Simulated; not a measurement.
# Ge2Al2Lu, PBEsol: a self-consistent calculation at fixed positions

Program: an electronic-structure code (development build), plane waves with its own PAW datasets. The cell is a known structure type with other elements put in, then strained and with its atoms displaced. It was generated, and needn't be a real material.

## Input

Lengths are in Å, energies in eV and positions fractional. Keys for the starting density, mixing and convergence are left out.

```yaml
crystal:
  lattice:
    - [1.936953, 3.503775, 0.07613]
    - [-2.151265, 3.627508, 0.177258]
    - [-0.161842, 0.234125, 6.717528]
  atoms:
    - { symbol: Ge, position: [0.347065, 0.321782, 0.268678] }
    - { symbol: Ge, position: [0.678504, 0.664944, 0.737673] }
    - { symbol: Al, position: [0.3469, 0.335755, 0.643326] }
    - { symbol: Al, position: [0.668476, 0.67833, 0.362102] }
    - { symbol: Lu, position: [0.991644, 0.998441, 0.004816] }
kpoints:
  mp_grid: { grid: [5, 5, 3], shift: [0.0, 0.5, 0.5] }
magnetization:
  spin_polarized: false
scf:
  occupations: { method: fermi_dirac }
  lower_state_search: "off"
hamiltonian:
  pseudopotentials: { kind: paw }
  xc: pbesol
basis:
  ecutwfc: 420
```

## Result

- Free energy: -24169.1006 eV per cell, -4833.8201 eV per atom (its zero depends on the PAW datasets)
- Energy extrapolated to zero smearing: -24169.0782 eV per cell
- Valence electrons: 59
- k-points at the start of the run: 38
- Spin: not polarised

Electrons near each atom are the smooth valence density's integral over a sphere (radii in Å: Ge 1.40, Al 1.40, Lu 1.40). The spheres may overlap, only waves up to 11 Å⁻¹ are summed, and the values aren't ionic charges.

| Atom | Electrons |
|---|---|
| Ge 1 | 13.34 |
| Ge 2 | 13.33 |
| Al 3 | 2.28 |
| Al 4 | 2.29 |
| Lu 5 | 22.85 |

Long-wave Fourier components of the smooth valence density, as its integral over the cell times exp(-iG·r), in electrons:

| h k l | d, Å | Re | Im |
|---|---|---|---|
| 0 0 1 | 6.700 | 17.5 | -0.59 |
| 0 1 0 | 3.630 | 7.88 | -0.20 |
| 1 1 0 | 3.555 | 6.76 | 1.69 |
| 1 0 0 | 3.453 | 7.05 | 1.87 |
| 0 0 2 | 3.350 | -2.42 | -0.28 |
| 0 1 1 | 3.297 | 2.39 | -0.84 |
| 1 1 1 | 3.232 | 35.7 | -0.43 |
| 0 1 -1 | 3.095 | 35.2 | 1.85 |
| 1 0 -1 | 3.076 | 34.8 | 0.38 |
| 1 0 1 | 3.062 | 2.52 | 1.93 |
| 1 1 -1 | 3.055 | 2.58 | 1.82 |
| 0 1 2 | 2.560 | 26.4 | -0.73 |
| 1 1 2 | 2.525 | 21.6 | -0.50 |
| 1 0 -2 | 2.411 | 20.3 | 1.43 |

This state isn't known to be the ground state.
